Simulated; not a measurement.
# As2Mn2O7, r2SCAN: a self-consistent calculation at fixed positions

Program: an electronic-structure code (development build), plane waves with its own PAW datasets. The cell is a slab in vacuum. It was generated, and needn't be a real material.

## Input

Lengths are in Å, energies in eV and positions fractional. Keys for the starting density, mixing and convergence are left out.

```yaml
crystal:
  lattice:
    - [5.470714, 0.0, 0.0]
    - [0.529084, -4.657036, 0.0]
    - [0.0, 0.0, 21.08768848]
  atoms:
    - { symbol: As, position: [0.711818, 0.445808, 0.44135098] }
    - { symbol: As, position: [0.04161, 0.746639, 0.5571548] }
    - { symbol: Mn, position: [0.503145, 0.172776, 0.57381329], spin: 4.5 }
    - { symbol: Mn, position: [0.248949, 0.039025, 0.42012892], spin: -4.5 }
    - { symbol: O, position: [0.559634, 0.712051, 0.40307879] }
    - { symbol: O, position: [0.171177, 0.465465, 0.59692121] }
    - { symbol: O, position: [0.888844, 0.621073, 0.49690655] }
    - { symbol: O, position: [0.504518, 0.309645, 0.478759] }
    - { symbol: O, position: [0.861397, 0.981657, 0.59564475] }
    - { symbol: O, position: [0.246741, 0.915297, 0.51763542] }
    - { symbol: O, position: [0.90206, 0.254036, 0.40560847] }
kpoints:
  mp_grid: { grid: [4, 4, 1], shift: [0.0, 0.5, 0.0] }
magnetization:
  spin_polarized: true
scf:
  occupations: { method: methfessel_paxton, width: 0.0186 }
hamiltonian:
  pseudopotentials: { kind: paw }
  xc: r2scan
efield:
  axis: 3
  dipole_correction: true
  amplitude: -0.028
basis:
  ecutwfc: 500
```

## Result

- Free energy: -21512.9160 eV per cell, -1955.7196 eV per atom (its zero depends on the PAW datasets)
- Energy extrapolated to zero smearing: -21512.9160 eV per cell
- Valence electrons: 102
- k-points at the start of the run: 8
- Spin: collinear
- Total spin moment of the cell: about 0.0 μB

Electrons near each atom are the smooth valence density's integral over a sphere (radii in Å: As 1.40, Mn 1.40, O 0.95). The spheres may overlap, only waves up to 11 Å⁻¹ are summed, and the values aren't ionic charges. The spin moments are the program's own, from other spheres that don't overlap.

| Atom | Electrons | Spin moment, μB |
|---|---|---|
| As 1 | 18.06 | 0.00 |
| As 2 | 17.38 | 0.00 |
| Mn 3 | 13.80 | 4.16 |
| Mn 4 | 13.78 | -4.12 |
| O 5 | 5.85 | -0.02 |
| O 6 | 5.80 | 0.01 |
| O 7 | 5.97 | 0.00 |
| O 8 | 5.97 | 0.01 |
| O 9 | 5.87 | 0.02 |
| O 10 | 5.85 | -0.01 |
| O 11 | 6.07 | -0.01 |

Long-wave Fourier components of the smooth valence density, as its integral over the cell times exp(-iG·r), in electrons:

| h k l | d, Å | Re | Im |
|---|---|---|---|
| 0 0 1 | 21.088 | -91.5 | -0.81 |
| 0 0 2 | 10.544 | 63.4 | 1.25 |
| 0 0 3 | 7.029 | -26.9 | -1.10 |
| 1 0 0 | 5.436 | 0.94 | -0.74 |
| 0 0 4 | 5.272 | -7.27 | 0.39 |
| 1 0 1 | 5.264 | 2.74 | 5.00 |
| 1 0 -1 | 5.264 | -4.21 | -3.77 |
| 1 0 2 | 4.832 | -6.00 | -7.78 |
| 1 0 -2 | 4.832 | 6.58 | 7.29 |
| 0 1 0 | 4.657 | 3.52 | -5.07 |
| 0 1 1 | 4.548 | -5.25 | 6.44 |
| 0 1 -1 | 4.548 | 0.23 | 1.48 |
| 1 0 3 | 4.300 | 8.10 | 8.45 |
| 1 0 -3 | 4.300 | -8.06 | -9.14 |

This state isn't known to be the ground state.
